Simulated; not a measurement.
# Ba2NiWO6, LDA with spin-orbit coupling: a self-consistent calculation at fixed positions

Program: an electronic-structure code (development build), plane waves with its own PAW datasets. The cell is a known structure type with other elements put in, at an estimated volume. It was generated, and needn't be a real material.

## Input

Lengths are in Å, energies in eV and positions fractional. Keys for the starting density, mixing and convergence are left out.

```yaml
crystal:
  lattice:
    - [0.0, 4.016294, 4.016294]
    - [4.016294, 0.0, 4.016294]
    - [4.016294, 4.016294, 0.0]
  atoms:
    - { symbol: Ba, position: [0.25, 0.25, 0.25] }
    - { symbol: Ba, position: [0.75, 0.75, 0.75] }
    - { symbol: Ni, position: [0.0, 0.0, 0.0] }
    - { symbol: W, position: [0.5, 0.5, 0.5] }
    - { symbol: O, position: [0.7395, 0.2605, 0.2605] }
    - { symbol: O, position: [0.2605, 0.7395, 0.2605] }
    - { symbol: O, position: [0.2605, 0.7395, 0.7395] }
    - { symbol: O, position: [0.7395, 0.2605, 0.7395] }
    - { symbol: O, position: [0.2605, 0.2605, 0.7395] }
    - { symbol: O, position: [0.7395, 0.7395, 0.2605] }
kpoints:
  mp_grid: { grid: [4, 4, 4], shift: [0.0, 0.0, 0.0] }
magnetization:
  noncollinear: true
  spin_orbit: true
scf:
  occupations: { method: fermi_dirac }
hamiltonian:
  pseudopotentials: { kind: paw_fr }
  xc: lda
basis:
  ecutwfc: 420
```

## Result

- Free energy: -30835.4534 eV per cell, -3083.5453 eV per atom (its zero depends on the PAW datasets)
- Energy extrapolated to zero smearing: -30835.3629 eV per cell
- Valence electrons: 88
- k-points at the start of the run: 8
- Spin: spinor wavefunctions, with every site's spin moment under 0.01 μB

Electrons near each atom are the smooth valence density's integral over a sphere (radii in Å: Ba 1.40, Ni 1.38, W 1.40, O 0.95). The spheres may overlap, only waves up to 11 Å⁻¹ are summed, and the values aren't ionic charges.

| Atom | Electrons |
|---|---|
| Ba 1 | 7.39 |
| Ba 2 | 7.39 |
| Ni 3 | 17.62 |
| W 4 | 13.56 |
| O 5 | 5.70 |
| O 6 | 5.70 |
| O 7 | 5.70 |
| O 8 | 5.70 |
| O 9 | 5.70 |
| O 10 | 5.70 |

Long-wave Fourier components of the smooth valence density, as its integral over the cell times exp(-iG·r), in electrons:

| h k l | d, Å | Re | Im |
|---|---|---|---|
| 0 0 1 | 4.638 | 3.41 | 0.00 |
| 0 1 0 | 4.638 | 3.41 | 0.00 |
| 1 0 0 | 4.638 | 3.41 | 0.00 |
| 1 1 1 | 4.638 | 3.41 | 0.00 |
| 0 1 1 | 4.016 | 24.2 | 0.00 |
| 1 0 1 | 4.016 | 24.2 | 0.00 |
| 1 1 0 | 4.016 | 24.2 | 0.00 |
| 0 1 -1 | 2.840 | 17.5 | 0.00 |
| 1 0 -1 | 2.840 | 17.5 | 0.00 |
| 1 1 2 | 2.840 | 17.5 | 0.00 |
| 1 2 1 | 2.840 | 17.5 | 0.00 |
| 1 -1 0 | 2.840 | 17.5 | 0.00 |
| 2 1 1 | 2.840 | 17.5 | 0.00 |
| 0 1 2 | 2.422 | 7.11 | 0.00 |

A later search on this cell and these settings reached a lower state, so the state above isn't the ground state.
